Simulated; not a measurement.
# Bi2Mg2Ba, PBE: a self-consistent calculation at fixed positions

Program: an electronic-structure code (development build), plane waves with its own PAW datasets. The cell matches entry 7221204 of the Crystallography Open Database, at 1.024 times its volume per atom.

## Input

Lengths are in Å, energies in eV and positions fractional. Keys for the starting density, mixing and convergence are left out.

```yaml
crystal:
  lattice:
    - [2.449354, 4.242402, 0.0]
    - [-2.449354, 4.242402, 0.0]
    - [0.0, 0.0, 8.285469]
  atoms:
    - { symbol: Bi, position: [0.3333, 0.3334, 0.2641] }
    - { symbol: Bi, position: [0.6667, 0.6666, 0.7359] }
    - { symbol: Mg, position: [0.3333, 0.3334, 0.6274] }
    - { symbol: Mg, position: [0.6667, 0.6666, 0.3726] }
    - { symbol: Ba, position: [0.0, 0.0, 0.0] }
kpoints:
  mp_grid: { grid: [4, 4, 2], shift: [0.0, 0.0, 0.5] }
magnetization:
  spin_polarized: false
scf:
  occupations: { method: fermi_dirac }
  lower_state_search: "off"
hamiltonian:
  pseudopotentials: { kind: paw }
  xc: pbe
basis:
  ecutwfc: 420
```

## Result

- Free energy: -34593.3574 eV per cell, -6918.6715 eV per atom (its zero depends on the PAW datasets)
- Energy extrapolated to zero smearing: -34593.3562 eV per cell
- Valence electrons: 60
- k-points at the start of the run: 10
- Spin: not polarised

Electrons near each atom are the smooth valence density's integral over a sphere (radii in Å: Bi 1.40, Mg 1.40, Ba 1.40). The spheres may overlap, only waves up to 11 Å⁻¹ are summed, and the values aren't ionic charges.

| Atom | Electrons |
|---|---|
| Bi 1 | 13.01 |
| Bi 2 | 13.01 |
| Mg 3 | 8.82 |
| Mg 4 | 8.82 |
| Ba 5 | 7.35 |

Long-wave Fourier components of the smooth valence density, as its integral over the cell times exp(-iG·r), in electrons:

| h k l | d, Å | Re | Im |
|---|---|---|---|
| 0 0 1 | 8.286 | -7.06 | 0.00 |
| 0 1 0 | 4.242 | -13.3 | 0.00 |
| 1 1 0 | 4.242 | -13.3 | 0.00 |
| 1 0 0 | 4.242 | -13.3 | 0.00 |
| 0 0 2 | 4.143 | -15.9 | 0.00 |
| 0 1 1 | 3.776 | 3.67 | 0.00 |
| 0 1 -1 | 3.776 | 18.5 | 0.00 |
| 1 1 1 | 3.776 | 18.5 | 0.00 |
| 1 1 -1 | 3.776 | 3.66 | 0.00 |
| 1 0 1 | 3.776 | 3.66 | 0.00 |
| 1 0 -1 | 3.776 | 18.5 | 0.00 |
| 0 1 2 | 2.964 | 1.46 | 0.00 |
| 0 1 -2 | 2.964 | 21.0 | 0.00 |
| 1 0 2 | 2.964 | 1.45 | 0.00 |

This state isn't known to be the ground state.
